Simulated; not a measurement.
# Bi2P2Yb, a composed functional: a self-consistent calculation at fixed positions

Program: an electronic-structure code (development build), plane waves with its own PAW datasets. The cell is a known structure type with other elements put in, then strained and with its atoms displaced. It was generated, and needn't be a real material.

## Input

Lengths are in Å, energies in eV and positions fractional. Keys for the starting density, mixing and convergence are left out.

```yaml
crystal:
  lattice:
    - [2.303632, 3.996889, -0.006978]
    - [-2.307589, 3.999173, -0.000826]
    - [-0.010282, -0.00753, 7.71213]
  atoms:
    - { symbol: Bi, position: [0.338062, 0.339821, 0.63055] }
    - { symbol: Bi, position: [0.656827, 0.660797, 0.370289] }
    - { symbol: P, position: [0.329927, 0.334621, 0.255212] }
    - { symbol: P, position: [0.677395, 0.649892, 0.745906] }
    - { symbol: Yb, position: [0.000575, 0.9971, 0.993064] }
kpoints:
  mp_grid: { grid: [3, 3, 1], shift: [0, 0, 0] }
magnetization:
  spin_polarized: false
scf:
  occupations: { method: gaussian, width: 0.2404 }
hamiltonian:
  pseudopotentials: { kind: paw }
  xc:
    exchange: hjs_pbesol
    correlation: pbesol
    exx: { coeff: 0.305, omega: 0.282 }
basis:
  ecutwfc: 420
```

## Result

The hybrid ran on the mesh above. Its free energy and density were then corrected to a 5×5×3 mesh, by adding the change that a PBEsol run showed between the two meshes.

- Free energy: -39794.0659 eV per cell, -7958.8132 eV per atom (its zero depends on the PAW datasets)
- Valence electrons: 64
- k-points at the start of the run: 5
- Spin: not polarised

Electrons near each atom are the smooth valence density's integral over a sphere (radii in Å: Bi 1.40, P 1.39, Yb 1.40). The spheres may overlap, only waves up to 11 Å⁻¹ are summed, and the values aren't ionic charges.

| Atom | Electrons |
|---|---|
| Bi 1 | 12.79 |
| Bi 2 | 12.78 |
| P 3 | 4.35 |
| P 4 | 4.37 |
| Yb 5 | 21.96 |

Long-wave Fourier components of the smooth valence density, as its integral over the cell times exp(-iG·r), in electrons:

| h k l | d, Å | Re | Im |
|---|---|---|---|
| 0 0 1 | 7.712 | 3.75 | 1.03 |
| 1 1 0 | 3.998 | 7.54 | 0.09 |
| 0 1 0 | 3.996 | 4.99 | 0.21 |
| 1 0 0 | 3.993 | 5.39 | -0.19 |
| 0 0 2 | 3.856 | 11.9 | 1.67 |
| 1 1 -1 | 3.552 | 31.3 | -0.37 |
| 1 0 -1 | 3.551 | 17.8 | -1.01 |
| 0 1 1 | 3.550 | 32.1 | 0.83 |
| 1 1 1 | 3.547 | 15.4 | 1.06 |
| 0 1 -1 | 3.546 | 17.4 | -0.25 |
| 1 0 1 | 3.541 | 31.8 | 1.09 |
| 1 0 -2 | 2.778 | 29.5 | -1.20 |
| 1 1 -2 | 2.778 | 4.69 | -1.34 |
| 0 1 2 | 2.777 | 5.81 | 1.82 |

This state isn't known to be the ground state.
